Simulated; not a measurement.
# Ag4Yb2, a composed functional: a self-consistent calculation at fixed positions

Program: an electronic-structure code (development build), plane waves with its own PAW datasets. The cell matches entry 1509726 of the Crystallography Open Database, at 0.967 times its volume per atom.

## Input

Lengths are in Å, energies in eV and positions fractional. Keys for the starting density, mixing and convergence are left out.

```yaml
crystal:
  lattice:
    - [-2.30926949, 3.56154515, 4.04307554]
    - [2.30926949, -3.56154515, 4.04307554]
    - [2.30926949, 3.56154515, -4.04307554]
  atoms:
    - { symbol: Ag, position: [0.23, 0.17, 0.06] }
    - { symbol: Ag, position: [0.61, 0.17, 0.44] }
    - { symbol: Ag, position: [0.77, 0.83, 0.94] }
    - { symbol: Ag, position: [0.39, 0.83, 0.56] }
    - { symbol: Yb, position: [0.89, 0.64, 0.25], spin: 1.0 }
    - { symbol: Yb, position: [0.11, 0.36, 0.75], spin: 1.0 }
kpoints:
  mp_grid: { grid: [2, 3, 3], shift: [0, 0, 0] }
magnetization:
  spin_polarized: true
scf:
  occupations: { method: fermi_dirac, width: 0.063 }
hamiltonian:
  pseudopotentials: { kind: paw }
  xc:
    exchange: pbe
    correlation: pbe
    exx: [{ coeff: 0.382, omega: 1.086 }, { coeff: 0.091 }]
basis:
  ecutwfc: 420
```

## Result

The hybrid ran on the mesh above. Its free energy and density were then corrected to a 4×5×5 mesh, by adding the change that a PBE run showed between the two meshes.

- Free energy: -57963.1571 eV per cell, -9660.5262 eV per atom (its zero depends on the PAW datasets)
- Valence electrons: 124
- k-points at the start of the run: 10
- Spin: collinear, with every site's spin moment under 0.01 μB

Electrons near each atom are the smooth valence density's integral over a sphere (radii in Å: Ag 1.40, Yb 1.40). The spheres may overlap, only waves up to 11 Å⁻¹ are summed, and the values aren't ionic charges.

| Atom | Electrons |
|---|---|
| Ag 1 | 18.23 |
| Ag 2 | 18.23 |
| Ag 3 | 18.23 |
| Ag 4 | 18.23 |
| Yb 5 | 22.26 |
| Yb 6 | 22.26 |

Long-wave Fourier components of the smooth valence density, as its integral over the cell times exp(-iG·r), in electrons:

| h k l | d, Å | Re | Im |
|---|---|---|---|
| 0 1 -1 | 5.345 | -10.8 | 0.00 |
| 1 0 0 | 5.345 | 10.8 | 0.00 |
| 1 1 -1 | 4.043 | -39.5 | 0.00 |
| 1 0 -1 | 4.011 | 4.67 | 0.00 |
| 0 1 0 | 4.011 | 4.68 | 0.00 |
| 1 -1 1 | 3.562 | 5.21 | 0.00 |
| 1 1 -2 | 2.798 | 45.9 | 0.00 |
| 2 0 -1 | 2.798 | -45.8 | 0.00 |
| 0 2 -1 | 2.798 | 45.9 | 0.00 |
| 1 1 0 | 2.798 | -45.9 | 0.00 |
| 0 2 -2 | 2.672 | -12.3 | 0.00 |
| 2 0 0 | 2.672 | -12.3 | 0.00 |
| 0 1 -2 | 2.663 | 35.7 | 0.00 |
| 1 -2 1 | 2.663 | 35.7 | 0.00 |

This state isn't known to be the ground state.
